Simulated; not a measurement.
# Si3La2, r2SCAN: a self-consistent calculation at fixed positions

Program: an electronic-structure code (development build), plane waves with its own PAW datasets. The cell is a crystal's, with a point defect. It was generated, and needn't be a real material.

## Input

Lengths are in Å, energies in eV and positions fractional. Keys for the starting density, mixing and convergence are left out.

```yaml
crystal:
  lattice:
    - [-0.138518, 4.460308, -0.145353]
    - [4.304827, -0.138518, -0.031356]
    - [2.133511, 2.394322, -6.979643]
  atoms:
    - { symbol: Si, position: [0.411363, 0.421177, 0.164549] }
    - { symbol: Si, position: [0.160776, 0.673053, 0.659108] }
    - { symbol: Si, position: [0.321697, 0.829999, 0.339135] }
    - { symbol: La, position: [0.00604, 0.004411, 0.996846] }
    - { symbol: La, position: [0.756259, 0.24186, 0.505006] }
kpoints:
  mp_grid: { grid: [4, 5, 3], shift: [0.0, 0.5, 0.0] }
magnetization:
  spin_polarized: false
scf:
  occupations: { method: fermi_dirac }
  lower_state_search: "off"
hamiltonian:
  pseudopotentials: { kind: paw }
  xc: r2scan
basis:
  ecutwfc: 500
```

## Result

- Free energy: -14449.6039 eV per cell, -2889.9208 eV per atom (its zero depends on the PAW datasets)
- Energy extrapolated to zero smearing: -14449.5604 eV per cell
- Valence electrons: 34
- k-points at the start of the run: 31
- Spin: not polarised

Electrons near each atom are the smooth valence density's integral over a sphere (radii in Å: Si 1.40, La 1.40). The spheres may overlap, only waves up to 11 Å⁻¹ are summed, and the values aren't ionic charges.

| Atom | Electrons |
|---|---|
| Si 1 | 3.30 |
| Si 2 | 3.40 |
| Si 3 | 3.55 |
| La 4 | 8.15 |
| La 5 | 8.18 |

Long-wave Fourier components of the smooth valence density, as its integral over the cell times exp(-iG·r), in electrons:

| h k l | d, Å | Re | Im |
|---|---|---|---|
| 0 0 1 | 6.879 | -1.84 | -2.29 |
| 1 0 1 | 4.316 | 3.81 | -1.52 |
| 1 0 0 | 4.150 | 4.93 | 1.07 |
| 0 1 1 | 4.123 | 3.97 | 3.41 |
| 0 1 0 | 4.082 | 4.35 | -3.47 |
| 0 0 2 | 3.440 | 7.70 | -1.62 |
| 1 0 2 | 3.305 | 4.89 | 5.84 |
| 1 -1 0 | 3.194 | -1.16 | 0.30 |
| 0 1 2 | 3.164 | 4.27 | -2.97 |
| 0 1 -1 | 3.109 | 3.76 | 2.73 |
| 1 0 -1 | 3.090 | 4.00 | -5.39 |
| 1 1 1 | 2.996 | -0.89 | -0.16 |
| 1 -1 1 | 2.936 | 9.36 | -1.09 |
| 1 -1 -1 | 2.859 | 8.70 | 0.47 |

This state isn't known to be the ground state.
